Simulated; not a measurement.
# GdGa2CrCaF6, PBE: a self-consistent calculation at fixed positions

Program: an electronic-structure code (development build), plane waves with its own PAW datasets. The cell is a stack of two films. It was generated, and needn't be a real material.

## Input

Lengths are in Å, energies in eV and positions fractional. Keys for the starting density, mixing and convergence are left out.

```yaml
crystal:
  lattice:
    - [4.846021, -0.046575, -0.041906]
    - [-2.319647, 4.171073, -0.041524]
    - [-0.080299, -0.138417, 9.242549]
  atoms:
    - { symbol: Gd, position: [0.236756, 0.745924, 0.089785] }
    - { symbol: Ga, position: [0.611061, 0.454715, 0.252896] }
    - { symbol: Ga, position: [0.918171, 0.082091, 0.254347] }
    - { symbol: Cr, position: [0.082771, 0.593919, 0.515557] }
    - { symbol: Ca, position: [0.430685, 0.289851, 0.819942] }
    - { symbol: F, position: [0.675425, 0.038026, 0.896103] }
    - { symbol: F, position: [0.816957, 0.628117, 0.653024] }
    - { symbol: F, position: [0.889186, 0.205501, 0.46993] }
    - { symbol: F, position: [0.215179, 0.512265, 0.732201] }
    - { symbol: F, position: [0.381704, 0.608212, 0.379846] }
    - { symbol: F, position: [0.267128, 0.994301, 0.560272] }
kpoints:
  mp_grid: { grid: [4, 4, 2], shift: [0.0, 0.0, 0.0] }
magnetization:
  spin_polarized: false
scf:
  occupations: { method: fermi_dirac }
  lower_state_search: "off"
hamiltonian:
  pseudopotentials: { kind: paw }
  xc: pbe
basis:
  ecutwfc: 420
```

## Result

- Free energy: -26939.4913 eV per cell, -2449.0447 eV per atom (its zero depends on the PAW datasets)
- Energy extrapolated to zero smearing: -26938.8911 eV per cell
- Valence electrons: 110
- k-points at the start of the run: 20
- Spin: not polarised

Electrons near each atom are the smooth valence density's integral over a sphere (radii in Å: Gd 1.40, Ga 1.40, Cr 1.40, Ca 1.40, F 0.96). The spheres may overlap, only waves up to 11 Å⁻¹ are summed, and the values aren't ionic charges.

| Atom | Electrons |
|---|---|
| Gd 1 | 15.83 |
| Ga 2 | 12.07 |
| Ga 3 | 11.95 |
| Cr 4 | 15.24 |
| Ca 5 | 8.62 |
| F 6 | 6.67 |
| F 7 | 6.72 |
| F 8 | 6.82 |
| F 9 | 6.72 |
| F 10 | 6.75 |
| F 11 | 6.76 |

Long-wave Fourier components of the smooth valence density, as its integral over the cell times exp(-iG·r), in electrons:

| h k l | d, Å | Re | Im |
|---|---|---|---|
| 0 0 1 | 9.238 | -13.1 | -10.9 |
| 0 0 2 | 4.619 | -5.45 | -5.40 |
| 1 0 0 | 4.211 | 5.84 | -10.6 |
| 1 -1 0 | 4.157 | -14.3 | 3.85 |
| 0 1 0 | 4.147 | -13.4 | 5.94 |
| 1 0 -1 | 3.876 | -21.6 | 2.52 |
| 0 1 -1 | 3.827 | 9.30 | 3.08 |
| 1 -1 1 | 3.792 | 7.39 | -4.07 |
| 1 -1 -1 | 3.790 | -7.86 | 4.23 |
| 1 0 1 | 3.789 | -9.30 | -2.82 |
| 0 1 1 | 3.742 | 13.9 | -1.03 |
| 1 0 -2 | 3.159 | 23.4 | -1.01 |
| 0 1 -2 | 3.133 | -11.9 | 10.4 |
| 1 -1 2 | 3.091 | -44.8 | 10.4 |

This state isn't known to be the ground state.
